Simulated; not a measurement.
# HgS4Cd, PBE: a self-consistent calculation at fixed positions

Program: an electronic-structure code (development build), plane waves with its own PAW datasets. The cell is strained, with displaced atoms. It was generated, and needn't be a real material.

## Input

Lengths are in Å, energies in eV and positions fractional. Keys for the starting density, mixing and convergence are left out.

```yaml
crystal:
  lattice:
    - [0.001632, 0.00345, 4.350175]
    - [5.774158, -5.766949, 2.172678]
    - [5.772353, 5.766775, -2.168351]
  atoms:
    - { symbol: Hg, position: [0.928438, 0.006791, 0.016399] }
    - { symbol: S, position: [0.404704, 0.032438, 0.258571] }
    - { symbol: S, position: [0.546752, 0.266023, 0.9455] }
    - { symbol: S, position: [0.190682, 0.984138, 0.741002] }
    - { symbol: S, position: [0.853163, 0.714904, 0.980211] }
    - { symbol: Cd, position: [0.761318, 0.508003, 0.535446] }
kpoints:
  mp_grid: { grid: [5, 3, 3], shift: [0.0, 0.0, 0.0] }
magnetization:
  spin_polarized: false
scf:
  occupations: { method: cold, width: 0.0148 }
  lower_state_search: "off"
hamiltonian:
  pseudopotentials: { kind: paw }
  xc: pbe
basis:
  ecutwfc: 420
```

## Result

- Free energy: -25667.6093 eV per cell, -4277.9349 eV per atom (its zero depends on the PAW datasets)
- Energy extrapolated to zero smearing: -25667.6092 eV per cell
- Valence electrons: 64
- k-points at the start of the run: 23
- Spin: not polarised

Electrons near each atom are the smooth valence density's integral over a sphere (radii in Å: Hg 1.40, S 1.32, Cd 1.40). The spheres may overlap, only waves up to 11 Å⁻¹ are summed, and the values aren't ionic charges.

| Atom | Electrons |
|---|---|
| Hg 1 | 18.55 |
| S 2 | 4.89 |
| S 3 | 4.93 |
| S 4 | 4.78 |
| S 5 | 4.86 |
| Cd 6 | 18.47 |

Long-wave Fourier components of the smooth valence density, as its integral over the cell times exp(-iG·r), in electrons:

| h k l | d, Å | Re | Im |
|---|---|---|---|
| 0 1 0 | 8.161 | 8.81 | -0.50 |
| 0 0 1 | 8.161 | 10.0 | 4.65 |
| 0 1 1 | 5.773 | 31.5 | -7.31 |
| 0 1 -1 | 5.769 | 32.9 | 4.53 |
| 0 2 0 | 4.081 | 30.8 | -4.51 |
| 0 0 2 | 4.081 | 28.1 | -6.62 |
| 1 0 0 | 4.073 | 11.6 | 20.8 |
| 1 1 0 | 4.072 | 8.19 | -9.42 |
| 1 0 -1 | 4.070 | 13.6 | -6.92 |
| 1 1 -1 | 4.068 | 9.17 | 22.9 |
| 0 2 1 | 3.651 | -8.72 | 0.07 |
| 0 1 2 | 3.651 | -5.46 | 4.14 |
| 0 2 -1 | 3.649 | -5.15 | -1.05 |
| 0 1 -2 | 3.649 | -8.66 | -2.12 |

This state isn't known to be the ground state.
